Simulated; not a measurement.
# KYbS2, a composed functional +U: a self-consistent calculation at fixed positions

Program: an electronic-structure code (development build), plane waves with its own PAW datasets. The cell is a slab in vacuum. It was generated, and needn't be a real material.

## Input

Lengths are in Å, energies in eV and positions fractional. Keys for the starting density, mixing and convergence are left out.

```yaml
crystal:
  lattice:
    - [3.938158, 0.0, 0.0]
    - [-1.964202, 7.317399, 0.0]
    - [0.0, 0.0, 19.40084936]
  atoms:
    - { symbol: K, position: [0.207005, 0.95253, 0.52929296] }
    - { symbol: Yb, position: [0.478239, 0.465864, 0.43812515] }
    - { symbol: S, position: [0.604463, 0.631141, 0.56187485] }
    - { symbol: S, position: [0.945015, 0.229323, 0.49676147] }
kpoints:
  mp_grid: { grid: [5, 3, 1], shift: [0.0, 0.5, 0.0] }
magnetization:
  spin_polarized: false
scf:
  occupations: { method: fermi_dirac }
hamiltonian:
  pseudopotentials: { kind: paw }
  xc: { exchange: rpbe, correlation: pbe }
  hubbard:
    projectors: all-electron-ortho-atomic
    sites: [{ species: Yb, l: f, u_eff: 4.81 }]
efield:
  axis: 3
  dipole_correction: true
basis:
  ecutwfc: 420
```

## Result

- Free energy: -17161.9039 eV per cell, -4290.4760 eV per atom (its zero depends on the PAW datasets)
- Energy extrapolated to zero smearing: -17161.8304 eV per cell
- Valence electrons: 45
- k-points at the start of the run: 8
- Spin: not polarised

Electrons near each atom are the smooth valence density's integral over a sphere (radii in Å: K 1.40, Yb 1.40, S 1.32). The spheres may overlap, only waves up to 11 Å⁻¹ are summed, and the values aren't ionic charges.

| Atom | Electrons |
|---|---|
| K 1 | 7.91 |
| Yb 2 | 22.10 |
| S 3 | 5.06 |
| S 4 | 5.24 |

Eigenvalues of the Hubbard occupation matrices (for one spin):

- Yb 2 4f: 0.98 0.99 0.99 1.00 1.00 1.00 1.00

Long-wave Fourier components of the smooth valence density, as its integral over the cell times exp(-iG·r), in electrons:

| h k l | d, Å | Re | Im |
|---|---|---|---|
| 0 0 1 | 19.401 | -42.0 | -5.10 |
| 0 0 2 | 9.700 | 33.9 | 9.18 |
| 0 1 0 | 7.317 | -17.0 | -3.93 |
| 0 1 1 | 6.847 | 11.2 | 11.7 |
| 0 1 -1 | 6.847 | 18.9 | -4.02 |
| 0 0 3 | 6.467 | -22.5 | -11.5 |
| 0 1 2 | 5.842 | -3.11 | -18.0 |
| 0 1 -2 | 5.842 | -16.8 | 10.8 |
| 0 0 4 | 4.850 | 10.3 | 11.6 |
| 0 1 3 | 4.846 | -5.61 | 21.8 |
| 0 1 -3 | 4.846 | 11.3 | -15.5 |
| 0 1 4 | 4.043 | 13.2 | -22.4 |
| 0 1 -4 | 4.043 | -4.04 | 17.6 |
| 0 0 5 | 3.880 | 0.50 | -9.64 |

This state isn't known to be the ground state.
